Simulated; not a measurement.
# Se4In2Zn, ωPBEh: a self-consistent calculation at fixed positions

Program: an electronic-structure code (development build), plane waves with its own PAW datasets. The cell is strained, with displaced atoms. It was generated, and needn't be a real material.

## Input

Lengths are in Å, energies in eV and positions fractional. Keys for the starting density, mixing and convergence are left out.

```yaml
crystal:
  lattice:
    - [-0.072019, 5.706342, -0.088182]
    - [5.705184, -0.072019, 0.084489]
    - [2.732108, 2.905329, -5.74087]
  atoms:
    - { symbol: Se, position: [0.334398, 0.367617, 0.729517] }
    - { symbol: Se, position: [0.649628, 0.113723, 0.258971] }
    - { symbol: Se, position: [0.931913, 0.854024, 0.765713] }
    - { symbol: Se, position: [0.098892, 0.607474, 0.268521] }
    - { symbol: In, position: [0.727241, 0.24833, 0.459844] }
    - { symbol: Zn, position: [0.974081, 0.987323, 0.991717] }
    - { symbol: In, position: [0.480061, 0.524374, 0.020542] }
kpoints:
  mp_grid: { grid: [2, 2, 2], shift: [0, 0, 0] }
magnetization:
  spin_polarized: false
scf:
  occupations: { method: cold, width: 0.0238 }
hamiltonian:
  pseudopotentials: { kind: paw }
  xc: wpbeh
basis:
  ecutwfc: 420
```

## Result

The hybrid ran on the mesh above. Its free energy and density were then corrected to a 4×4×3 mesh, by adding the change that a PBE run showed between the two meshes.

- Free energy: -36397.9818 eV per cell, -5199.7117 eV per atom (its zero depends on the PAW datasets)
- Valence electrons: 102
- k-points at the start of the run: 8
- Spin: not polarised

Electrons near each atom are the smooth valence density's integral over a sphere (radii in Å: Se 1.40, In 1.40, Zn 1.40). The spheres may overlap, only waves up to 11 Å⁻¹ are summed, and the values aren't ionic charges.

| Atom | Electrons |
|---|---|
| Se 1 | 15.03 |
| Se 2 | 15.64 |
| Se 3 | 15.22 |
| Se 4 | 15.27 |
| In 5 | 12.06 |
| Zn 6 | 11.71 |
| In 7 | 11.48 |

Long-wave Fourier components of the smooth valence density, as the integral over the cell of the density times exp(-iG·r), in electrons:

| h k l | d, Å | Re | Im |
|---|---|---|---|
| 0 0 1 | 5.735 | 7.95 | -3.52 |
| 1 0 1 | 5.169 | 14.4 | -2.29 |
| 0 1 0 | 5.166 | -1.09 | -7.61 |
| 0 1 1 | 5.048 | -0.90 | 15.4 |
| 1 0 0 | 5.046 | 7.18 | 7.45 |
| 1 -1 0 | 4.083 | 7.73 | 0.95 |
| 1 1 1 | 3.984 | 11.2 | -3.30 |
| 1 -1 1 | 3.395 | 31.5 | 49.5 |
| 1 1 2 | 3.273 | 21.9 | -37.5 |
| 1 1 0 | 3.270 | 21.5 | 47.9 |
| 1 -1 -1 | 3.261 | 20.7 | -42.4 |
| 1 0 2 | 3.221 | -14.1 | 16.6 |
| 0 1 -1 | 3.219 | 5.97 | 10.1 |
| 0 1 2 | 3.134 | 1.22 | 0.16 |

This state isn't known to be the ground state.
